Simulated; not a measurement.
# Sr2Ti2O4, LDA: a self-consistent calculation at fixed positions

Program: an electronic-structure code (development build), plane waves with its own PAW datasets. The cell is a known structure type with other elements put in, at an estimated volume. It was generated, and needn't be a real material.

## Input

Lengths are in Å, energies in eV and positions fractional. Keys for the starting density, mixing and convergence are left out.

```yaml
crystal:
  lattice:
    - [4.05655, 0.0, 0.0]
    - [0.0, 4.05655, 0.0]
    - [0.0, 0.0, 7.06364]
  atoms:
    - { symbol: Sr, position: [0.5, 0.5, 0.25] }
    - { symbol: Sr, position: [0.5, 0.5, 0.75] }
    - { symbol: Ti, position: [0.0, 0.0, 0.0] }
    - { symbol: Ti, position: [0.0, 0.0, 0.5] }
    - { symbol: O, position: [0.5, 0.0, 0.0] }
    - { symbol: O, position: [0.5, 0.0, 0.5] }
    - { symbol: O, position: [0.0, 0.5, 0.0] }
    - { symbol: O, position: [0.0, 0.5, 0.5] }
kpoints:
  mp_grid: { grid: [5, 5, 3], shift: [0.0, 0.0, 0.5] }
magnetization:
  spin_polarized: false
scf:
  occupations: { method: fermi_dirac }
hamiltonian:
  pseudopotentials: { kind: paw }
  xc: lda
basis:
  ecutwfc: 420
```

## Result

- Free energy: -14022.4162 eV per cell, -1752.8020 eV per atom (its zero depends on the PAW datasets)
- Energy extrapolated to zero smearing: -14022.3579 eV per cell
- Valence electrons: 68
- k-points at the start of the run: 12
- Spin: not polarised

Electrons near each atom are the smooth valence density's integral over a sphere (radii in Å: Sr 1.40, Ti 1.40, O 0.95). The spheres may overlap, only waves up to 11 Å⁻¹ are summed, and the values aren't ionic charges.

| Atom | Electrons |
|---|---|
| Sr 1 | 8.13 |
| Sr 2 | 8.13 |
| Ti 3 | 11.29 |
| Ti 4 | 11.29 |
| O 5 | 5.65 |
| O 6 | 5.65 |
| O 7 | 5.65 |
| O 8 | 5.65 |

Long-wave Fourier components of the smooth valence density, as its integral over the cell times exp(-iG·r), in electrons:

| h k l | d, Å | Re | Im |
|---|---|---|---|
| 0 1 0 | 4.057 | 5.24 | 0.00 |
| 1 0 0 | 4.057 | 5.24 | 0.00 |
| 0 0 2 | 3.532 | 24.5 | 0.00 |
| 1 1 0 | 2.868 | 5.47 | 0.00 |
| 1 -1 0 | 2.868 | 5.47 | 0.00 |
| 0 1 2 | 2.664 | 20.9 | 0.00 |
| 0 1 -2 | 2.664 | 20.9 | 0.00 |
| 1 0 2 | 2.664 | 20.9 | 0.00 |
| 1 0 -2 | 2.664 | 20.9 | 0.00 |
| 1 1 2 | 2.227 | -8.80 | 0.00 |
| 1 1 -2 | 2.227 | -8.80 | 0.00 |
| 1 -1 2 | 2.227 | -8.80 | 0.00 |
| 1 -1 -2 | 2.227 | -8.80 | 0.00 |
| 0 2 0 | 2.028 | 26.9 | 0.00 |

This state isn't known to be the ground state.
